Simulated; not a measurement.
# Ho4CuLiO8, PBE: a self-consistent calculation at fixed positions

Program: an electronic-structure code (development build), plane waves with its own PAW datasets. The cell is a known structure type with other elements put in, then strained and with its atoms displaced. It was generated, and needn't be a real material.

## Input

Lengths are in Å, energies in eV and positions fractional. Keys for the starting density, mixing and convergence are left out.

```yaml
crystal:
  lattice:
    - [-5.022749, 0.025599, 0.009399]
    - [0.025596, -4.970606, 0.030396]
    - [-0.024569, 2.447232, 6.278168]
  atoms:
    - { symbol: Ho, position: [0.035695, 0.37288, 0.699211] }
    - { symbol: Ho, position: [0.002335, 0.636455, 0.291344] }
    - { symbol: Ho, position: [0.495536, 0.868319, 0.738333] }
    - { symbol: Ho, position: [0.516532, 0.152565, 0.262125] }
    - { symbol: Cu, position: [0.010852, 0.009662, 0.991896] }
    - { symbol: Li, position: [0.49066, 0.48299, 0.994008] }
    - { symbol: O, position: [0.750592, 0.770862, 0.005956] }
    - { symbol: O, position: [0.238117, 0.231368, 0.99799] }
    - { symbol: O, position: [0.746283, 0.230542, 0.995491] }
    - { symbol: O, position: [0.267148, 0.751679, 0.992118] }
    - { symbol: O, position: [0.014056, 0.144092, 0.337283] }
    - { symbol: O, position: [0.033049, 0.818454, 0.633511] }
    - { symbol: O, position: [0.514205, 0.719216, 0.385342] }
    - { symbol: O, position: [0.508767, 0.298349, 0.633704] }
kpoints:
  mp_grid: { grid: [4, 4, 3], shift: [0.5, 0.0, 0.0] }
magnetization:
  spin_polarized: false
scf:
  occupations: { method: methfessel_paxton, width: 0.0114 }
  lower_state_search: "off"
hamiltonian:
  pseudopotentials: { kind: paw }
  xc: pbe
basis:
  ecutwfc: 420
```

## Result

- Free energy: -56647.2901 eV per cell, -4046.2350 eV per atom (its zero depends on the PAW datasets)
- Energy extrapolated to zero smearing: -56647.2899 eV per cell
- Valence electrons: 154
- k-points at the start of the run: 24
- Spin: not polarised

Electrons near each atom are the smooth valence density's integral over a sphere (radii in Å: Ho 1.40, Cu 1.40, Li 1.40, O 0.95). The spheres may overlap, only waves up to 11 Å⁻¹ are summed, and the values aren't ionic charges.

| Atom | Electrons |
|---|---|
| Ho 1 | 18.92 |
| Ho 2 | 18.96 |
| Ho 3 | 19.06 |
| Ho 4 | 18.98 |
| Cu 5 | 21.52 |
| Li 6 | 5.05 |
| O 7 | 5.72 |
| O 8 | 5.95 |
| O 9 | 5.79 |
| O 10 | 5.74 |
| O 11 | 5.64 |
| O 12 | 5.66 |
| O 13 | 5.60 |
| O 14 | 5.60 |

Long-wave Fourier components of the smooth valence density, as its integral over the cell times exp(-iG·r), in electrons:

| h k l | d, Å | Re | Im |
|---|---|---|---|
| 0 0 1 | 6.293 | 14.7 | 0.85 |
| 1 0 0 | 5.022 | 13.6 | -4.88 |
| 0 1 0 | 4.642 | 17.5 | -1.10 |
| 0 1 -1 | 4.604 | 21.8 | -2.43 |
| 1 0 1 | 3.933 | 14.2 | -0.79 |
| 1 0 -1 | 3.918 | 1.95 | 1.46 |
| 1 -1 0 | 3.423 | -13.2 | 0.93 |
| 1 -1 1 | 3.412 | -11.6 | 0.93 |
| 1 1 0 | 3.395 | -13.7 | 2.81 |
| 1 1 -1 | 3.375 | -9.59 | 0.69 |
| 0 1 1 | 3.225 | 15.7 | -1.73 |
| 0 1 -2 | 3.187 | 20.6 | -2.40 |
| 0 0 2 | 3.147 | -18.4 | 0.34 |
| 1 -1 -1 | 2.719 | 43.7 | 1.00 |

This state isn't known to be the ground state.
